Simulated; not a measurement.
# Ni2F4, PBEsol: a self-consistent calculation at fixed positions

Program: an electronic-structure code (development build), plane waves with its own PAW datasets. The cell is a known structure type with other elements put in, then strained and with its atoms displaced. It was generated, and needn't be a real material.

## Input

Lengths are in Å, energies in eV and positions fractional. Keys for the starting density, mixing and convergence are left out.

```yaml
crystal:
  lattice:
    - [4.456011, -0.045076, -0.118451]
    - [-0.045076, 4.773409, -0.014684]
    - [-0.081658, -0.010123, 3.153227]
  atoms:
    - { symbol: Ni, position: [0.988451, 0.039331, 0.987713], spin: 2, spin_axis: [-0.07594, 0.13893, -0.98739] }
    - { symbol: Ni, position: [0.49757, 0.516322, 0.489537], spin: 2, spin_axis: [0.73652, -0.14618, -0.66043] }
    - { symbol: F, position: [0.311198, 0.317159, 0.025719] }
    - { symbol: F, position: [0.207653, 0.778239, 0.462304] }
    - { symbol: F, position: [0.68313, 0.666612, 0.977447] }
    - { symbol: F, position: [0.810386, 0.177059, 0.521852] }
kpoints:
  mp_grid: { grid: [4, 4, 6], shift: [0.0, 0.5, 0.5] }
magnetization:
  noncollinear: true
  spin_orbit: false
scf:
  occupations: { method: methfessel_paxton, width: 0.131 }
hamiltonian:
  pseudopotentials: { kind: paw }
  xc: pbesol
basis:
  ecutwfc: 420
```

## Result

- Free energy: -14809.3702 eV per cell, -2468.2284 eV per atom (its zero depends on the PAW datasets)
- Energy extrapolated to zero smearing: -14809.3702 eV per cell
- Valence electrons: 64
- k-points at the start of the run: 48
- Spin: spinor wavefunctions
- Total spin moment of the cell: about (0.0, 0.0, 0.0) μB

Electrons near each atom are the smooth valence density's integral over a sphere (radii in Å: Ni 1.38, F 0.96). The spheres may overlap, only waves up to 11 Å⁻¹ are summed, and the values aren't ionic charges. The spin moments are the program's own, under a smooth weight round each atom that overlaps its neighbours', so an atom can show some of a neighbour's spin and they needn't add up to the total.

| Atom | Electrons | Spin moment (x, y, z), μB |
|---|---|---|
| Ni 1 | 17.79 | -1.37, 0.48, -0.57 |
| Ni 2 | 18.21 | 1.35, -0.48, 0.56 |
| F 3 | 6.74 | 0.06, -0.02, 0.03 |
| F 4 | 6.71 | 0.05, -0.02, 0.02 |
| F 5 | 6.73 | 0.17, -0.06, 0.07 |
| F 6 | 6.76 | -0.19, 0.07, -0.08 |

Long-wave Fourier components of the smooth valence density, as its integral over the cell times exp(-iG·r), in electrons:

| h k l | d, Å | Re | Im |
|---|---|---|---|
| 0 1 0 | 4.773 | -2.26 | -1.92 |
| 1 0 0 | 4.451 | -0.98 | 0.53 |
| 1 -1 0 | 3.288 | 29.4 | 7.43 |
| 1 1 0 | 3.223 | 31.4 | -3.18 |
| 0 0 1 | 3.150 | 0.08 | -0.50 |
| 0 1 -1 | 2.638 | 16.3 | -6.79 |
| 1 0 -1 | 2.637 | 21.4 | -0.62 |
| 0 1 1 | 2.620 | 17.8 | -3.09 |
| 1 0 1 | 2.510 | 14.5 | 2.83 |
| 0 2 0 | 2.386 | 9.42 | -10.8 |
| 1 -1 -1 | 2.314 | 16.5 | -0.02 |
| 1 1 -1 | 2.303 | -16.0 | -1.99 |
| 1 -1 1 | 2.237 | 14.1 | 1.05 |
| 2 0 0 | 2.225 | 9.55 | 2.59 |

This state isn't known to be the ground state.
